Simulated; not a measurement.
# BSnH4, r2SCAN: a self-consistent calculation at fixed positions

Program: an electronic-structure code (development build), plane waves with its own PAW datasets. The system is an isolated atom, molecule or cluster in a periodic box.

## Input

Lengths are in Å, energies in eV and positions fractional. Keys for the starting density, mixing and convergence are left out.

```yaml
crystal:
  lattice:
    - [10.002272, 0.0, 0.0]
    - [0.0, 13.092078, 0.0]
    - [0.0, 0.0, 12.208498]
  atoms:
    - { symbol: B, position: [0.53343562, 0.41639044, 0.549375492] }
    - { symbol: Sn, position: [0.532268419, 0.573190075, 0.479721013], spin: 1.0 }
    - { symbol: H, position: [0.520214963, 0.346851275, 0.493612833] }
    - { symbol: H, position: [0.550011995, 0.402576723, 0.641366786] }
    - { symbol: H, position: [0.449988005, 0.653148725, 0.568599143] }
    - { symbol: H, position: [0.450498354, 0.573152619, 0.358633214] }
kpoints:
  mp_grid: { grid: [1, 1, 1], shift: [0.0, 0.0, 0.0] }
magnetization:
  spin_polarized: true
scf:
  occupations: { method: gaussian, width: 0.0374 }
hamiltonian:
  pseudopotentials: { kind: paw }
  xc: r2scan
basis:
  ecutwfc: 500
```

## Result

- Free energy: -6255.6228 eV per cell, -1042.6038 eV per atom (its zero depends on the PAW datasets)
- Energy extrapolated to zero smearing: -6255.6228 eV per cell
- Valence electrons: 21
- k-points at the start of the run: 1
- Spin: collinear
- Total spin moment of the cell: about 1.0 μB

Electrons near each atom are the smooth valence density's integral over a sphere (radii in Å: B 1.15, Sn 1.40, H 0.66). The spheres may overlap, only waves up to 11 Å⁻¹ are summed, and the values aren't ionic charges. The spin moments are the program's own, from other spheres that don't overlap.

| Atom | Electrons | Spin moment, μB |
|---|---|---|
| B 1 | 3.07 | 0.02 |
| Sn 2 | 12.46 | 0.02 |
| H 3 | 0.83 | 0.00 |
| H 4 | 0.83 | 0.00 |
| H 5 | 0.65 | 0.00 |
| H 6 | 0.67 | 0.01 |

Long-wave Fourier components of the smooth valence density, as its integral over the cell times exp(-iG·r), in electrons:

| h k l | d, Å | Re | Im |
|---|---|---|---|
| 0 1 0 | 13.092 | -17.4 | 4.41 |
| 0 0 1 | 12.209 | -19.1 | -0.45 |
| 1 0 0 | 10.002 | -19.4 | 3.01 |
| 0 1 1 | 8.929 | 17.3 | -3.62 |
| 0 1 -1 | 8.929 | 14.3 | -4.85 |
| 1 1 0 | 7.948 | 15.9 | -6.68 |
| 1 -1 0 | 7.948 | 16.2 | 1.42 |
| 1 0 1 | 7.737 | 17.4 | -2.45 |
| 1 0 -1 | 7.737 | 17.9 | -3.30 |
| 1 1 1 | 6.661 | -15.5 | 6.19 |
| 1 1 -1 | 6.661 | -13.1 | 6.65 |
| 1 -1 1 | 6.661 | -13.3 | -2.30 |
| 1 -1 -1 | 6.661 | -16.5 | -0.46 |
| 0 2 0 | 6.546 | 8.85 | -7.37 |

This state isn't known to be the ground state.
